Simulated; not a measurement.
# CsCrF4, PBE0: a self-consistent calculation at fixed positions

Program: an electronic-structure code (development build), plane waves with its own PAW datasets. The cell is a known structure type with other elements put in, at an estimated volume. It was generated, and needn't be a real material.

## Input

Lengths are in Å, energies in eV and positions fractional. Keys for the starting density, mixing and convergence are left out.

```yaml
crystal:
  lattice:
    - [3.699973, 0.0, 0.0]
    - [0.0, 3.699973, 0.0]
    - [0.0, 0.0, 6.377413]
  atoms:
    - { symbol: Cs, position: [0.5, 0.5, 0.5] }
    - { symbol: Cr, position: [0.0, 0.0, 0.0], spin: 3.0 }
    - { symbol: F, position: [0.5, 0.0, 0.0] }
    - { symbol: F, position: [0.0, 0.5, 0.0] }
    - { symbol: F, position: [0.0, 0.0, 0.277] }
    - { symbol: F, position: [0.0, 0.0, 0.723] }
kpoints:
  mp_grid: { grid: [3, 3, 2], shift: [0, 0, 0] }
magnetization:
  spin_polarized: true
scf:
  occupations: { method: methfessel_paxton, width: 0.0145 }
hamiltonian:
  pseudopotentials: { kind: paw }
  xc: pbe0
basis:
  ecutwfc: 420
```

## Result

The hybrid ran on the mesh above. Its free energy and density were then corrected to a 5×5×3 mesh, by adding the change that a PBE run showed between the two meshes.

- Free energy: -12290.7512 eV per cell, -2048.4585 eV per atom (its zero depends on the PAW datasets)
- Valence electrons: 51
- k-points at the start of the run: 6
- Spin: collinear
- Total spin moment of the cell: about 3.0 μB

Electrons near each atom are the smooth valence density's integral over a sphere (radii in Å: Cs 1.40, Cr 1.40, F 0.96). The spheres may overlap, only waves up to 11 Å⁻¹ are summed, and the values aren't ionic charges. The spin moments are the program's own, from other spheres that don't overlap.

| Atom | Electrons | Spin moment, μB |
|---|---|---|
| Cs 1 | 6.72 | 0.00 |
| Cr 2 | 15.42 | 2.26 |
| F 3 | 6.86 | 0.04 |
| F 4 | 6.86 | 0.04 |
| F 5 | 6.83 | 0.04 |
| F 6 | 6.83 | 0.04 |

Long-wave Fourier components of the smooth valence density, as its integral over the cell times exp(-iG·r), in electrons:

| h k l | d, Å | Re | Im |
|---|---|---|---|
| 0 0 1 | 6.377 | 16.7 | 0.00 |
| 0 1 0 | 3.700 | 18.2 | 0.00 |
| 1 0 0 | 3.700 | 18.2 | 0.00 |
| 0 1 1 | 3.200 | 11.0 | 0.00 |
| 0 1 -1 | 3.200 | 11.0 | 0.00 |
| 1 0 1 | 3.200 | 11.0 | 0.00 |
| 1 0 -1 | 3.200 | 11.0 | 0.00 |
| 0 0 2 | 3.189 | 13.4 | 0.00 |
| 1 1 0 | 2.616 | 10.6 | 0.00 |
| 1 -1 0 | 2.616 | 10.6 | 0.00 |
| 1 1 1 | 2.421 | -4.98 | 0.00 |
| 1 1 -1 | 2.421 | -4.98 | 0.00 |
| 1 -1 1 | 2.421 | -4.98 | 0.00 |
| 1 -1 -1 | 2.421 | -4.98 | 0.00 |

This state isn't known to be the ground state. A hybrid can settle in a wrong state on a partly filled d or f shell, so these values are doubtful.
